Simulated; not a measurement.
# Br8Rb2Ag2, a composed functional: a self-consistent calculation at fixed positions

Program: an electronic-structure code (development build), plane waves with its own PAW datasets. The cell is a known structure type with other elements put in, at an estimated volume, with no exact symmetry. It was generated, and needn't be a real material.

## Input

Lengths are in Å, energies in eV and positions fractional. Keys for the starting density, mixing and convergence are left out.

```yaml
crystal:
  lattice:
    - [-0.02044827, 5.96101336, 0.03733924]
    - [1.38760497, -2.946518, 6.0872086]
    - [9.75899565, -0.03381474, 0.05088064]
  atoms:
    - { symbol: Br, position: [0.316766, 0.029048, 0.124396] }
    - { symbol: Br, position: [0.791107, 0.93579, 0.359514] }
    - { symbol: Br, position: [0.71909, 0.960362, 0.857013] }
    - { symbol: Br, position: [0.202088, 0.016747, 0.656485] }
    - { symbol: Rb, position: [0.686816, 0.47822, 0.758902] }
    - { symbol: Rb, position: [0.305888, 0.525734, 0.253145] }
    - { symbol: Br, position: [0.170497, 0.394099, 0.921025] }
    - { symbol: Br, position: [0.282562, 0.629094, 0.581873] }
    - { symbol: Br, position: [0.807747, 0.624775, 0.058802] }
    - { symbol: Br, position: [0.678295, 0.369888, 0.421611] }
    - { symbol: Ag, position: [0.006054, 0.016364, 0.995501] }
    - { symbol: Ag, position: [0.527858, 0.015921, 0.50102] }
kpoints:
  mp_grid: { grid: [4, 3, 2], shift: [0.5, 0.0, 0.5] }
magnetization:
  spin_polarized: false
scf:
  occupations: { method: gaussian, width: 0.0266 }
  lower_state_search: "off"
hamiltonian:
  pseudopotentials: { kind: paw }
  xc: { exchange: { rpbe: 0.4, rpw86: 0.6 }, correlation: pbesol }
basis:
  ecutwfc: 420
```

## Result

- Free energy: -44368.1288 eV per cell, -3697.3441 eV per atom (its zero depends on the PAW datasets)
- Energy extrapolated to zero smearing: -44368.1288 eV per cell
- Valence electrons: 112
- k-points at the start of the run: 12
- Spin: not polarised

Electrons near each atom are the smooth valence density's integral over a sphere (radii in Å: Br 1.40, Rb 1.40, Ag 1.40). The spheres may overlap, only waves up to 11 Å⁻¹ are summed, and the values aren't ionic charges.

| Atom | Electrons |
|---|---|
| Br 1 | 6.27 |
| Br 2 | 6.09 |
| Br 3 | 6.40 |
| Br 4 | 6.05 |
| Rb 5 | 7.47 |
| Rb 6 | 7.47 |
| Br 7 | 6.19 |
| Br 8 | 6.13 |
| Br 9 | 6.14 |
| Br 10 | 6.33 |
| Ag 11 | 18.78 |
| Ag 12 | 18.45 |

Long-wave Fourier components of the smooth valence density, as its integral over the cell times exp(-iG·r), in electrons:

| h k l | d, Å | Re | Im |
|---|---|---|---|
| 0 0 1 | 9.508 | 1.56 | 2.35 |
| 0 1 0 | 6.098 | 25.0 | -0.78 |
| 0 1 1 | 5.756 | 1.49 | 0.45 |
| 1 0 0 | 5.382 | -3.93 | 2.37 |
| 1 -1 0 | 5.329 | 5.51 | 1.60 |
| 1 0 1 | 4.878 | 31.4 | -0.70 |
| 1 -1 -1 | 4.876 | 31.0 | -0.53 |
| 0 0 2 | 4.754 | 26.7 | 2.49 |
| 0 1 -1 | 4.677 | -1.66 | -1.03 |
| 1 0 -1 | 4.512 | 36.1 | -4.62 |
| 1 -1 1 | 4.450 | 37.1 | -0.09 |
| 0 1 2 | 4.241 | 36.5 | -4.06 |
| 1 -1 -2 | 3.752 | 9.89 | -2.56 |
| 1 0 2 | 3.735 | -11.7 | 4.00 |

This state isn't known to be the ground state.
